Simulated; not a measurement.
# Hg2La2Cs2Se6, r2SCAN: a self-consistent calculation at fixed positions

Program: an electronic-structure code (development build), plane waves with its own PAW datasets. The cell is disordered. It was generated, and needn't be a real material.

## Input

Lengths are in Å, energies in eV and positions fractional. Keys for the starting density, mixing and convergence are left out.

```yaml
crystal:
  lattice:
    - [7.4897, 2.384861, -1.196156]
    - [-1.918663, 7.994019, -1.529733]
    - [-0.063044, 0.788283, 6.208808]
  atoms:
    - { symbol: Hg, position: [0.16509, 0.440373, 0.421339] }
    - { symbol: Hg, position: [0.585458, 0.382858, 0.313305] }
    - { symbol: La, position: [0.93468, 0.143169, 0.248861] }
    - { symbol: La, position: [0.295047, 0.510349, 0.931608] }
    - { symbol: Cs, position: [0.314242, 0.984238, 0.899008] }
    - { symbol: Cs, position: [0.81788, 0.78933, 0.812042] }
    - { symbol: Se, position: [0.728203, 0.401668, 0.89133] }
    - { symbol: Se, position: [0.61307, 0.812035, 0.288926] }
    - { symbol: Se, position: [0.663765, 0.144977, 0.597022] }
    - { symbol: Se, position: [0.93726, 0.686229, 0.320045] }
    - { symbol: Se, position: [0.412485, 0.651015, 0.497348] }
    - { symbol: Se, position: [0.340997, 0.148007, 0.416724] }
kpoints:
  mp_grid: { grid: [3, 2, 3], shift: [0.0, 0.0, 0.5] }
magnetization:
  spin_polarized: false
scf:
  occupations: { method: fermi_dirac }
  lower_state_search: "off"
hamiltonian:
  pseudopotentials: { kind: paw }
  xc: r2scan
basis:
  ecutwfc: 500
```

## Result

- Free energy: -84430.4683 eV per cell, -7035.8724 eV per atom (its zero depends on the PAW datasets)
- Energy extrapolated to zero smearing: -84430.3434 eV per cell
- Valence electrons: 176
- k-points at the start of the run: 10
- Spin: not polarised

Electrons near each atom are the smooth valence density's integral over a sphere (radii in Å: Hg 1.40, La 1.40, Cs 1.40, Se 1.40). The spheres may overlap, only waves up to 11 Å⁻¹ are summed, and the values aren't ionic charges.

| Atom | Electrons |
|---|---|
| Hg 1 | 18.69 |
| Hg 2 | 18.62 |
| La 3 | 8.07 |
| La 4 | 8.08 |
| Cs 5 | 6.69 |
| Cs 6 | 6.72 |
| Se 7 | 14.82 |
| Se 8 | 14.88 |
| Se 9 | 14.90 |
| Se 10 | 14.90 |
| Se 11 | 14.97 |
| Se 12 | 14.99 |

Long-wave Fourier components of the smooth valence density, as its integral over the cell times exp(-iG·r), in electrons:

| h k l | d, Å | Re | Im |
|---|---|---|---|
| 0 1 0 | 8.312 | -28.4 | -10.5 |
| 1 0 0 | 7.859 | -28.9 | 11.4 |
| 0 0 1 | 6.206 | -44.8 | -36.8 |
| 1 1 0 | 5.992 | -3.16 | 15.7 |
| 1 -1 0 | 5.466 | -1.24 | -2.06 |
| 1 0 -1 | 5.171 | 17.8 | 15.0 |
| 0 1 -1 | 5.090 | -1.76 | -4.35 |
| 0 1 1 | 4.864 | 8.60 | 14.6 |
| 1 0 1 | 4.617 | 11.6 | 15.0 |
| 1 1 -1 | 4.602 | 10.6 | -38.7 |
| 1 -1 -1 | 4.206 | 0.60 | 2.06 |
| 0 2 0 | 4.156 | -7.07 | -2.61 |
| 1 1 1 | 4.069 | 16.1 | -3.60 |
| 1 -1 1 | 4.005 | 2.21 | -33.9 |

This state isn't known to be the ground state.
